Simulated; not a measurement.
# YCo4, a composed functional: a self-consistent calculation at fixed positions

Program: an electronic-structure code (development build), plane waves with its own PAW datasets. The cell is a crystal's, with a point defect. It was generated, and needn't be a real material.

## Input

Lengths are in Å, energies in eV and positions fractional. Keys for the starting density, mixing and convergence are left out.

```yaml
crystal:
  lattice:
    - [2.36542, 4.135939, -0.067463]
    - [-2.405784, 4.159243, -0.068366]
    - [0.000731, -0.063526, 3.889557]
  atoms:
    - { symbol: "Y", position: [0.01996, 0.971221, 0.980941] }
    - { symbol: Co, position: [0.515957, 0.449806, 0.420777] }
    - { symbol: Co, position: [0.498881, 0.973758, 0.48485] }
    - { symbol: Co, position: [0.023296, 0.453612, 0.533906] }
    - { symbol: Co, position: [0.316815, 0.328027, 0.991226] }
kpoints:
  mp_grid: { grid: [5, 4, 5], shift: [0.5, 0.5, 0.0] }
magnetization:
  spin_polarized: false
scf:
  occupations: { method: fermi_dirac }
  lower_state_search: "off"
hamiltonian:
  pseudopotentials: { kind: paw }
  xc: { exchange: { pbe: 0.26, rpbe: 0.74 }, correlation: pbesol }
basis:
  ecutwfc: 420
```

## Result

- Free energy: -24398.2890 eV per cell, -4879.6578 eV per atom (its zero depends on the PAW datasets)
- Energy extrapolated to zero smearing: -24398.1344 eV per cell
- Valence electrons: 79
- k-points at the start of the run: 50
- Spin: not polarised

Electrons near each atom are the smooth valence density's integral over a sphere (radii in Å: Y 1.40, Co 1.39). The spheres may overlap, only waves up to 11 Å⁻¹ are summed, and the values aren't ionic charges.

| Atom | Electrons |
|---|---|
| Y 1 | 8.98 |
| Co 2 | 16.98 |
| Co 3 | 16.81 |
| Co 4 | 17.01 |
| Co 5 | 17.28 |

Long-wave Fourier components of the smooth valence density, as its integral over the cell times exp(-iG·r), in electrons:

| h k l | d, Å | Re | Im |
|---|---|---|---|
| 0 1 0 | 4.153 | -13.0 | -17.6 |
| 1 1 0 | 4.146 | -16.1 | 10.3 |
| 1 0 0 | 4.118 | -13.2 | -14.8 |
| 0 0 1 | 3.888 | -19.3 | -3.50 |
| 1 1 -1 | 2.883 | 9.94 | 18.5 |
| 0 1 -1 | 2.862 | 9.10 | -7.30 |
| 1 0 -1 | 2.850 | 9.28 | -20.9 |
| 0 1 1 | 2.815 | 8.17 | -2.89 |
| 1 0 1 | 2.805 | 12.4 | -1.11 |
| 1 1 1 | 2.791 | 11.3 | 4.37 |
| 1 2 0 | 2.402 | 4.68 | -1.79 |
| 1 -1 0 | 2.385 | 3.87 | 1.57 |
| 2 1 0 | 2.381 | 3.41 | 3.05 |
| 0 2 0 | 2.076 | 22.9 | 23.6 |

This state isn't known to be the ground state.
